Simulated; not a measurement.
# Mg4In3Pb, PBE: a self-consistent calculation at fixed positions

Program: an electronic-structure code (development build), plane waves with its own PAW datasets. The cell is a crystal's, with a point defect. It was generated, and needn't be a real material.

## Input

Lengths are in Å, energies in eV and positions fractional. Keys for the starting density, mixing and convergence are left out.

```yaml
crystal:
  lattice:
    - [4.554698, -0.003945, 0.014399]
    - [0.009862, 4.625441, 4.625863]
    - [0.017753, -4.600863, 4.600233]
  atoms:
    - { symbol: Mg, position: [0.022995, 0.498304, 0.990329] }
    - { symbol: Mg, position: [0.992824, 0.002954, 0.495764] }
    - { symbol: Mg, position: [0.483412, 0.277353, 0.241808] }
    - { symbol: Mg, position: [0.49308, 0.74726, 0.767913] }
    - { symbol: In, position: [0.991529, 0.987012, 0.995978] }
    - { symbol: In, position: [0.001326, 0.472103, 0.490456] }
    - { symbol: Pb, position: [0.519605, 0.752548, 0.265009] }
    - { symbol: In, position: [0.510802, 0.239732, 0.746818] }
kpoints:
  mp_grid: { grid: [4, 3, 3], shift: [0.5, 0.5, 0.5] }
magnetization:
  spin_polarized: false
scf:
  occupations: { method: fermi_dirac }
  lower_state_search: "off"
hamiltonian:
  pseudopotentials: { kind: paw }
  xc: pbe
basis:
  ecutwfc: 420
```

## Result

- Free energy: -36395.4633 eV per cell, -4549.4329 eV per atom (its zero depends on the PAW datasets)
- Energy extrapolated to zero smearing: -36395.3902 eV per cell
- Valence electrons: 93
- k-points at the start of the run: 18
- Spin: not polarised

Electrons near each atom are the smooth valence density's integral over a sphere (radii in Å: Mg 1.40, In 1.40, Pb 1.40). The spheres may overlap, only waves up to 11 Å⁻¹ are summed, and the values aren't ionic charges.

| Atom | Electrons |
|---|---|
| Mg 1 | 8.83 |
| Mg 2 | 8.81 |
| Mg 3 | 8.83 |
| Mg 4 | 8.81 |
| In 5 | 11.44 |
| In 6 | 11.46 |
| Pb 7 | 12.09 |
| In 8 | 11.44 |

Long-wave Fourier components of the smooth valence density, as its integral over the cell times exp(-iG·r), in electrons:

| h k l | d, Å | Re | Im |
|---|---|---|---|
| 0 1 0 | 6.542 | -0.65 | -0.52 |
| 0 0 1 | 6.506 | 0.13 | -0.73 |
| 0 1 -1 | 4.613 | -0.69 | 0.49 |
| 0 1 1 | 4.613 | 7.05 | 4.26 |
| 1 0 0 | 4.555 | -0.31 | 0.34 |
| 1 1 0 | 3.743 | -0.14 | 0.85 |
| 1 0 1 | 3.741 | -0.22 | -1.06 |
| 1 -1 0 | 3.732 | 1.93 | 3.60 |
| 1 0 -1 | 3.721 | -0.41 | -1.18 |
| 0 2 0 | 3.271 | -0.15 | 5.44 |
| 0 0 2 | 3.253 | 0.19 | 4.75 |
| 1 1 1 | 3.251 | -0.12 | 4.51 |
| 1 -1 1 | 3.244 | 3.41 | -5.27 |
| 1 1 -1 | 3.238 | 3.38 | 2.22 |

This state isn't known to be the ground state.
